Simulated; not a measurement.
# Ru2Pt4Si4B, PBE: a self-consistent calculation at fixed positions

Program: an electronic-structure code (development build), plane waves with its own PAW datasets. The cell is a crystal's, with a point defect. It was generated, and needn't be a real material.

## Input

Lengths are in Å, energies in eV and positions fractional. Keys for the starting density, mixing and convergence are left out.

```yaml
crystal:
  lattice:
    - [3.937623, -0.044571, 0.058374]
    - [-0.044571, 4.19014, 0.041916]
    - [0.134776, 0.096776, 9.474089]
  atoms:
    - { symbol: Ru, position: [0.978648, 0.515653, 0.240193] }
    - { symbol: Ru, position: [0.510355, 0.041092, 0.73902] }
    - { symbol: Pt, position: [0.05309, 0.980372, 0.001673] }
    - { symbol: Pt, position: [0.477996, 0.493512, 0.993279] }
    - { symbol: Pt, position: [0.974657, 0.497966, 0.619019] }
    - { symbol: Pt, position: [0.467003, 0.018379, 0.385892] }
    - { symbol: Si, position: [0.992457, 0.515262, 0.859248] }
    - { symbol: Si, position: [0.519786, 0.999483, 0.134707] }
    - { symbol: Si, position: [0.989784, 0.969246, 0.487486] }
    - { symbol: Si, position: [0.504254, 0.493271, 0.498021] }
    - { symbol: B, position: [0.99299, 0.026676, 0.231827] }
kpoints:
  mp_grid: { grid: [5, 4, 2], shift: [0.5, 0.5, 0.0] }
magnetization:
  spin_polarized: false
scf:
  occupations: { method: fermi_dirac }
  lower_state_search: "off"
hamiltonian:
  pseudopotentials: { kind: paw }
  xc: pbe
basis:
  ecutwfc: 420
```

## Result

- Free energy: -64547.1914 eV per cell, -5867.9265 eV per atom (its zero depends on the PAW datasets)
- Energy extrapolated to zero smearing: -64547.0940 eV per cell
- Valence electrons: 123
- k-points at the start of the run: 20
- Spin: not polarised

Electrons near each atom are the smooth valence density's integral over a sphere (radii in Å: Ru 1.40, Pt 1.40, Si 1.40, B 1.15). The spheres may overlap, only waves up to 11 Å⁻¹ are summed, and the values aren't ionic charges.

| Atom | Electrons |
|---|---|
| Ru 1 | 15.19 |
| Ru 2 | 14.75 |
| Pt 3 | 17.44 |
| Pt 4 | 17.34 |
| Pt 5 | 17.57 |
| Pt 6 | 17.76 |
| Si 7 | 4.03 |
| Si 8 | 4.24 |
| Si 9 | 4.45 |
| Si 10 | 4.22 |
| B 11 | 3.24 |

Long-wave Fourier components of the smooth valence density, as its integral over the cell times exp(-iG·r), in electrons:

| h k l | d, Å | Re | Im |
|---|---|---|---|
| 0 0 1 | 9.470 | 6.48 | -2.01 |
| 0 0 2 | 4.735 | 8.23 | -2.68 |
| 0 1 0 | 4.189 | 1.31 | -2.39 |
| 1 0 0 | 3.936 | 1.34 | -3.87 |
| 0 1 1 | 3.860 | 1.39 | 2.45 |
| 0 1 -1 | 3.802 | -4.31 | 2.29 |
| 1 0 1 | 3.673 | -0.90 | -11.1 |
| 1 0 -1 | 3.597 | 3.27 | 0.52 |
| 0 1 2 | 3.170 | 0.42 | 21.4 |
| 0 0 3 | 3.156 | 31.0 | 1.46 |
| 0 1 -2 | 3.106 | -1.13 | -15.7 |
| 1 0 2 | 3.071 | 1.82 | -27.9 |
| 1 0 -2 | 2.984 | -6.84 | 13.1 |
| 1 -1 0 | 2.901 | -17.4 | -12.5 |

This state isn't known to be the ground state.
